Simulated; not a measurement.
# InYAg2, r2SCAN: a self-consistent calculation at fixed positions

Program: an electronic-structure code (development build), plane waves with its own PAW datasets. The cell is a known structure type with other elements put in, at an estimated volume. It was generated, and needn't be a real material.

## Input

Lengths are in Å, energies in eV and positions fractional. Keys for the starting density, mixing and convergence are left out.

```yaml
crystal:
  lattice:
    - [0.0, 3.520152, 3.520152]
    - [3.520152, 0.0, 3.520152]
    - [3.520152, 3.520152, 0.0]
  atoms:
    - { symbol: In, position: [0.0, 0.0, 0.0] }
    - { symbol: "Y", position: [0.5, 0.5, 0.5] }
    - { symbol: Ag, position: [0.25, 0.25, 0.25] }
    - { symbol: Ag, position: [0.75, 0.75, 0.75] }
kpoints:
  mp_grid: { grid: [5, 5, 5], shift: [0.0, 0.0, 0.0] }
magnetization:
  spin_polarized: false
scf:
  occupations: { method: fermi_dirac, width: 0.1011 }
  lower_state_search: "off"
hamiltonian:
  pseudopotentials: { kind: paw }
  xc: r2scan
basis:
  ecutwfc: 500
```

## Result

- Free energy: -24681.0787 eV per cell, -6170.2697 eV per atom (its zero depends on the PAW datasets)
- Energy extrapolated to zero smearing: -24681.0555 eV per cell
- Valence electrons: 62
- k-points at the start of the run: 10
- Spin: not polarised

Electrons near each atom are the smooth valence density's integral over a sphere (radii in Å: In 1.40, Y 1.40, Ag 1.40). The spheres may overlap, only waves up to 11 Å⁻¹ are summed, and the values aren't ionic charges.

| Atom | Electrons |
|---|---|
| In 1 | 11.44 |
| Y 2 | 8.81 |
| Ag 3 | 18.12 |
| Ag 4 | 18.12 |

Long-wave Fourier components of the smooth valence density, as the integral over the cell of the density times exp(-iG·r), in electrons:

| h k l | d, Å | Re | Im |
|---|---|---|---|
| 0 1 0 | 4.065 | 2.50 | 0.00 |
| 1 0 0 | 4.065 | 2.50 | 0.00 |
| 0 0 1 | 4.065 | 2.50 | 0.00 |
| 1 1 1 | 4.065 | 2.50 | 0.00 |
| 1 1 0 | 3.520 | -13.3 | 0.00 |
| 0 1 1 | 3.520 | -13.3 | 0.00 |
| 1 0 1 | 3.520 | -13.3 | 0.00 |
| 1 -1 0 | 2.489 | 31.8 | 0.00 |
| 0 1 -1 | 2.489 | 31.8 | 0.00 |
| 1 0 -1 | 2.489 | 31.8 | 0.00 |
| 1 2 1 | 2.489 | 31.8 | 0.00 |
| 2 1 1 | 2.489 | 31.8 | 0.00 |
| 1 1 2 | 2.489 | 31.8 | 0.00 |
| 1 2 0 | 2.123 | 1.94 | 0.00 |

This state isn't known to be the ground state.
